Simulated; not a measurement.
# Bi2O4NdBa, a composed functional: a self-consistent calculation at fixed positions

Program: an electronic-structure code (development build), plane waves with its own PAW datasets. The cell is a known structure type with other elements put in, at an estimated volume. It was generated, and needn't be a real material.

## Input

Lengths are in Å, energies in eV and positions fractional. Keys for the starting density, mixing and convergence are left out.

```yaml
crystal:
  lattice:
    - [3.94691048, 0.0, 0.0]
    - [0.0, 3.94691048, 0.0]
    - [0.0, 0.0, 9.33475771]
  atoms:
    - { symbol: Bi, position: [0.5, 0.5, 0.7284] }
    - { symbol: Bi, position: [0.5, 0.5, 0.2716] }
    - { symbol: O, position: [0.5, 0.0, 0.847] }
    - { symbol: O, position: [0.0, 0.5, 0.847] }
    - { symbol: O, position: [0.5, 0.0, 0.153] }
    - { symbol: O, position: [0.0, 0.5, 0.153] }
    - { symbol: Nd, position: [0.0, 0.0, 0.0] }
    - { symbol: Ba, position: [0.0, 0.0, 0.5] }
kpoints:
  mp_grid: { grid: [5, 5, 2], shift: [0.5, 0.5, 0.0] }
magnetization:
  spin_polarized: false
scf:
  occupations: { method: fermi_dirac }
  lower_state_search: standard
hamiltonian:
  pseudopotentials: { kind: paw }
  xc: { exchange: r2scan, correlation: pbesol }
basis:
  ecutwfc: 500
```

## Result

- Free energy: -40461.4636 eV per cell, -5057.6830 eV per atom (its zero depends on the PAW datasets)
- Energy extrapolated to zero smearing: -40461.2068 eV per cell
- Valence electrons: 78
- k-points at the start of the run: 26 (the crystal's symmetry wasn't imposed)
- Spin: not polarised

Electrons near each atom are the smooth valence density's integral over a sphere (radii in Å: Bi 1.40, O 0.95, Nd 1.40, Ba 1.40). The spheres may overlap, only waves up to 11 Å⁻¹ are summed, and the values aren't ionic charges.

| Atom | Electrons |
|---|---|
| Bi 1 | 12.81 |
| Bi 2 | 12.81 |
| O 3 | 5.71 |
| O 4 | 5.71 |
| O 5 | 5.71 |
| O 6 | 5.71 |
| Nd 7 | 11.51 |
| Ba 8 | 7.50 |

Long-wave Fourier components of the smooth valence density, as its integral over the cell times exp(-iG·r), in electrons:

| h k l | d, Å | Re | Im |
|---|---|---|---|
| 0 0 1 | 9.335 | 13.6 | 0.00 |
| 0 0 2 | 4.667 | -12.7 | 0.00 |
| 0 1 0 | 3.947 | -6.15 | 0.00 |
| 1 0 0 | 3.947 | -6.15 | 0.00 |
| 0 1 1 | 3.635 | 6.21 | 0.00 |
| 0 1 -1 | 3.635 | 6.21 | 0.00 |
| 1 0 1 | 3.635 | 6.21 | 0.00 |
| 1 0 -1 | 3.635 | 6.21 | 0.00 |
| 0 0 3 | 3.112 | -8.23 | 0.00 |
| 0 1 2 | 3.014 | 25.2 | 0.00 |
| 0 1 -2 | 3.014 | 25.2 | 0.00 |
| 1 0 2 | 3.014 | 25.2 | 0.00 |
| 1 0 -2 | 3.014 | 25.2 | 0.00 |
| 1 1 0 | 2.791 | 5.91 | 0.00 |

This state isn't known to be the ground state.
